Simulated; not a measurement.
# Ba2B2Zn2, a composed functional: a self-consistent calculation at fixed positions

Program: an electronic-structure code (development build), plane waves with its own PAW datasets. The cell is a known structure type with other elements put in, at an estimated volume. It was generated, and needn't be a real material.

## Input

Lengths are in Å, energies in eV and positions fractional. Keys for the starting density, mixing and convergence are left out.

```yaml
crystal:
  lattice:
    - [2.113246, 3.660246, 0.0]
    - [-2.113246, 3.660246, 0.0]
    - [0.0, 0.0, 9.328726]
  atoms:
    - { symbol: Ba, position: [0.0, 0.0, 0.0] }
    - { symbol: Ba, position: [0.0, 0.0, 0.5] }
    - { symbol: B, position: [0.3333, 0.3334, 0.25] }
    - { symbol: B, position: [0.6666, 0.6667, 0.75] }
    - { symbol: Zn, position: [0.3333, 0.3334, 0.75] }
    - { symbol: Zn, position: [0.6666, 0.6667, 0.25] }
kpoints:
  mp_grid: { grid: [5, 5, 2], shift: [0.0, 0.0, 0.0] }
magnetization:
  spin_polarized: false
scf:
  occupations: { method: fermi_dirac, width: 0.1348 }
  lower_state_search: "off"
hamiltonian:
  pseudopotentials: { kind: paw }
  xc: { exchange: r2scan, correlation: pbe }
basis:
  ecutwfc: 500
```

## Result

- Free energy: -18889.0005 eV per cell, -3148.1668 eV per atom (its zero depends on the PAW datasets)
- Energy extrapolated to zero smearing: -18888.8568 eV per cell
- Valence electrons: 50
- k-points at the start of the run: 18
- Spin: not polarised

Electrons near each atom are the smooth valence density's integral over a sphere (radii in Å: Ba 1.40, B 1.15, Zn 1.40). The spheres may overlap, only waves up to 11 Å⁻¹ are summed, and the values aren't ionic charges.

| Atom | Electrons |
|---|---|
| Ba 1 | 7.35 |
| Ba 2 | 7.35 |
| B 3 | 2.33 |
| B 4 | 2.33 |
| Zn 5 | 11.19 |
| Zn 6 | 11.19 |

Long-wave Fourier components of the smooth valence density, as its integral over the cell times exp(-iG·r), in electrons:

| h k l | d, Å | Re | Im |
|---|---|---|---|
| 0 0 2 | 4.664 | -12.9 | 0.00 |
| 1 0 0 | 3.660 | -1.79 | 0.00 |
| 0 1 0 | 3.660 | -1.79 | 0.00 |
| 1 1 0 | 3.660 | -1.78 | 0.00 |
| 0 1 1 | 3.407 | 12.7 | 0.00 |
| 0 1 -1 | 3.407 | -12.7 | 0.00 |
| 1 0 1 | 3.407 | 12.7 | 0.00 |
| 1 0 -1 | 3.407 | -12.7 | 0.00 |
| 1 1 1 | 3.407 | -12.7 | 0.00 |
| 1 1 -1 | 3.407 | 12.7 | 0.00 |
| 0 1 2 | 2.880 | 15.8 | 0.00 |
| 0 1 -2 | 2.880 | 15.8 | 0.00 |
| 1 0 2 | 2.880 | 15.8 | 0.00 |
| 1 0 -2 | 2.880 | 15.8 | 0.00 |

This state isn't known to be the ground state.
